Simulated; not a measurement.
# Te4Ag2Sb2, PBE: a self-consistent calculation at fixed positions

Program: an electronic-structure code (development build), plane waves with its own PAW datasets. The cell is a slab in vacuum. It was generated, and needn't be a real material.

## Input

Lengths are in Å, energies in eV and positions fractional. Keys for the starting density, mixing and convergence are left out.

```yaml
crystal:
  lattice:
    - [4.296559, 0.0, 0.0]
    - [2.16984, 7.101898, 0.0]
    - [0.0, 0.0, 15.572116]
  atoms:
    - { symbol: Te, position: [0.693327, 0.756254, 0.042383] }
    - { symbol: Te, position: [0.288301, 0.608718, 0.258695] }
    - { symbol: Te, position: [0.907818, 0.219572, 0.149214] }
    - { symbol: Te, position: [0.498812, 0.12338, 0.383872] }
    - { symbol: Ag, position: [0.316504, 0.463033, 0.076724] }
    - { symbol: Ag, position: [0.883893, 0.412891, 0.299013] }
    - { symbol: Sb, position: [0.541374, 0.948597, 0.205301] }
    - { symbol: Sb, position: [0.171247, 0.791737, 0.430934] }
kpoints:
  mp_grid: { grid: [5, 3, 1], shift: [0.0, 0.5, 0.0] }
magnetization:
  spin_polarized: false
scf:
  occupations: { method: fermi_dirac }
  lower_state_search: "off"
hamiltonian:
  pseudopotentials: { kind: paw }
  xc: pbe
basis:
  ecutwfc: 420
```

## Result

- Free energy: -56068.2855 eV per cell, -7008.5357 eV per atom (its zero depends on the PAW datasets)
- Energy extrapolated to zero smearing: -56068.2140 eV per cell
- Valence electrons: 132
- k-points at the start of the run: 8
- Spin: not polarised

Electrons near each atom are the smooth valence density's integral over a sphere (radii in Å: Te 1.40, Ag 1.40, Sb 1.40). The spheres may overlap, only waves up to 11 Å⁻¹ are summed, and the values aren't ionic charges.

| Atom | Electrons |
|---|---|
| Te 1 | 14.00 |
| Te 2 | 14.12 |
| Te 3 | 14.07 |
| Te 4 | 13.96 |
| Ag 5 | 17.90 |
| Ag 6 | 18.12 |
| Sb 7 | 12.93 |
| Sb 8 | 12.82 |

Long-wave Fourier components of the smooth valence density, as its integral over the cell times exp(-iG·r), in electrons:

| h k l | d, Å | Re | Im |
|---|---|---|---|
| 0 0 1 | 15.572 | 13.5 | -89.3 |
| 0 0 2 | 7.786 | -11.7 | -6.39 |
| 0 1 0 | 7.102 | -13.4 | 3.26 |
| 0 1 1 | 6.462 | -21.0 | 11.6 |
| 0 1 -1 | 6.462 | -8.58 | -9.12 |
| 0 1 2 | 5.247 | 3.00 | 22.0 |
| 0 1 -2 | 5.247 | 7.98 | 8.14 |
| 0 0 3 | 5.191 | 9.29 | -21.3 |
| 0 1 3 | 4.191 | -19.1 | -2.37 |
| 0 1 -3 | 4.191 | -19.0 | 9.53 |
| 1 1 0 | 4.116 | -3.97 | 5.29 |
| 1 0 0 | 4.109 | -9.01 | -4.49 |
| 1 1 1 | 3.979 | -10.5 | 1.60 |
| 1 1 -1 | 3.979 | -7.01 | -1.43 |

This state isn't known to be the ground state.
